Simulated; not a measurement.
# RuCl, PBE with spin-orbit coupling: a self-consistent calculation at fixed positions

Program: an electronic-structure code (development build), plane waves with its own PAW datasets. The cell is a known structure type with other elements put in, at an estimated volume. It was generated, and needn't be a real material.

## Input

Lengths are in Å, energies in eV and positions fractional. Keys for the starting density, mixing and convergence are left out.

```yaml
crystal:
  lattice:
    - [0.0, 2.727071, 2.727071]
    - [2.727071, 0.0, 2.727071]
    - [2.727071, 2.727071, 0.0]
  atoms:
    - { symbol: Ru, position: [0.0, 0.0, 0.0], spin: 2, spin_axis: [-0.80244, 0.13524, -0.5812] }
    - { symbol: Cl, position: [0.5, 0.5, 0.5] }
kpoints:
  mp_grid: { grid: [6, 6, 6], shift: [0.0, 0.0, 0.0] }
magnetization:
  noncollinear: true
  spin_orbit: true
scf:
  occupations: { method: cold, width: 0.188 }
hamiltonian:
  pseudopotentials: { kind: paw_fr }
  xc: pbe
basis:
  ecutwfc: 420
```

## Result

- Free energy: -6957.3959 eV per cell, -3478.6980 eV per atom (its zero depends on the PAW datasets)
- Energy extrapolated to zero smearing: -6957.3930 eV per cell
- Valence electrons: 23
- k-points at the start of the run: 112
- Spin: spinor wavefunctions
- Total spin moment of the cell: about (-2.7, 0.0, 0.0) μB

Electrons near each atom are the smooth valence density's integral over a sphere (radii in Å: Ru 1.40, Cl 1.28). The spheres may overlap, only waves up to 11 Å⁻¹ are summed, and the values aren't ionic charges. The spin moments are the program's own, under a smooth weight round each atom that overlaps its neighbours', so an atom can show some of a neighbour's spin and they needn't add up to the total.

| Atom | Electrons | Spin moment (x, y, z), μB |
|---|---|---|
| Ru 1 | 14.61 | -2.04, 0.00, 0.00 |
| Cl 2 | 6.23 | -0.19, 0.00, 0.00 |

Long-wave Fourier components of the smooth valence density, as its integral over the cell times exp(-iG·r), in electrons:

| h k l | d, Å | Re | Im |
|---|---|---|---|
| 0 0 1 | 3.149 | 6.38 | 0.00 |
| 0 1 0 | 3.149 | 6.38 | 0.00 |
| 1 0 0 | 3.149 | 6.38 | 0.00 |
| 1 1 1 | 3.149 | 6.38 | 0.00 |
| 0 1 1 | 2.727 | 11.8 | 0.00 |
| 1 0 1 | 2.727 | 11.8 | 0.00 |
| 1 1 0 | 2.727 | 11.8 | 0.00 |
| 0 1 -1 | 1.928 | 6.76 | 0.00 |
| 1 0 -1 | 1.928 | 6.76 | 0.00 |
| 1 1 2 | 1.928 | 6.76 | 0.00 |
| 1 2 1 | 1.928 | 6.76 | 0.00 |
| 1 -1 0 | 1.928 | 6.76 | 0.00 |
| 2 1 1 | 1.928 | 6.76 | 0.00 |
| 0 1 2 | 1.645 | 3.48 | 0.00 |

This state isn't known to be the ground state.
